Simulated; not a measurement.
# Gd4In2C4, PBE: a self-consistent calculation at fixed positions

Program: an electronic-structure code (development build), plane waves with its own PAW datasets. The cell is a known structure type with other elements put in, then strained and with its atoms displaced. It was generated, and needn't be a real material.

## Input

Lengths are in Å, energies in eV and positions fractional. Keys for the starting density, mixing and convergence are left out.

```yaml
crystal:
  lattice:
    - [6.981794, -0.000262, 0.000399]
    - [-0.000262, 6.981408, -0.000316]
    - [0.00023, -0.000182, 4.024297]
  atoms:
    - { symbol: Gd, position: [0.187139, 0.698854, 0.512282], spin: 7.0 }
    - { symbol: Gd, position: [0.314497, 0.174638, 0.537356], spin: 7.0 }
    - { symbol: Gd, position: [0.821007, 0.328008, 0.519451], spin: 7.0 }
    - { symbol: Gd, position: [0.679044, 0.825909, 0.490038], spin: 7.0 }
    - { symbol: In, position: [0.995748, 0.002909, 0.949058], spin: 0.0 }
    - { symbol: In, position: [0.503239, 0.503487, 0.982159], spin: 0.0 }
    - { symbol: C, position: [0.40191, 0.878337, 0.983098], spin: 0.0 }
    - { symbol: C, position: [0.111316, 0.359646, 0.989612], spin: 0.0 }
    - { symbol: C, position: [0.620895, 0.123886, 0.009993], spin: 0.0 }
    - { symbol: C, position: [0.871746, 0.633934, 0.006333], spin: 0.0 }
kpoints:
  mp_grid: { grid: [3, 3, 5], shift: [0.0, 0.0, 0.5] }
magnetization:
  spin_polarized: true
scf:
  occupations: { method: fermi_dirac }
hamiltonian:
  pseudopotentials: { kind: paw }
  xc: pbe
basis:
  ecutwfc: 420
```

## Result

- Free energy: -49523.9077 eV per cell, -4952.3908 eV per atom (its zero depends on the PAW datasets)
- Energy extrapolated to zero smearing: -49523.8124 eV per cell
- Valence electrons: 114
- k-points at the start of the run: 23
- Spin: collinear
- Total spin moment of the cell: about 28.1 μB

Electrons near each atom are the smooth valence density's integral over a sphere (radii in Å: Gd 1.40, In 1.40, C 1.06). The spheres may overlap, only waves up to 11 Å⁻¹ are summed, and the values aren't ionic charges. The spin moments are the program's own, from other spheres that don't overlap.

| Atom | Electrons | Spin moment, μB |
|---|---|---|
| Gd 1 | 15.66 | 6.90 |
| Gd 2 | 15.69 | 6.88 |
| Gd 3 | 15.67 | 6.92 |
| Gd 4 | 15.70 | 6.91 |
| In 5 | 11.54 | 0.00 |
| In 6 | 11.49 | 0.00 |
| C 7 | 3.33 | -0.07 |
| C 8 | 3.30 | -0.07 |
| C 9 | 3.30 | -0.06 |
| C 10 | 3.30 | -0.07 |

Long-wave Fourier components of the smooth valence density, as its integral over the cell times exp(-iG·r), in electrons:

| h k l | d, Å | Re | Im |
|---|---|---|---|
| 1 0 0 | 6.982 | -0.45 | 0.65 |
| 0 1 0 | 6.981 | 2.52 | 0.94 |
| 1 -1 0 | 4.937 | 3.68 | -0.35 |
| 1 1 0 | 4.937 | 4.07 | -3.44 |
| 0 0 1 | 4.024 | -20.6 | 8.98 |
| 2 0 0 | 3.491 | -12.5 | 0.16 |
| 0 2 0 | 3.491 | -13.1 | 2.09 |
| 1 0 1 | 3.487 | 2.57 | 2.99 |
| 0 1 -1 | 3.487 | -4.87 | -2.87 |
| 1 0 -1 | 3.486 | -3.68 | -0.80 |
| 0 1 1 | 3.486 | 1.97 | 0.60 |
| 2 -1 0 | 3.122 | -22.4 | -0.76 |
| 1 -2 0 | 3.122 | 22.0 | 2.09 |
| 2 1 0 | 3.122 | 21.4 | -1.80 |

This state isn't known to be the ground state.
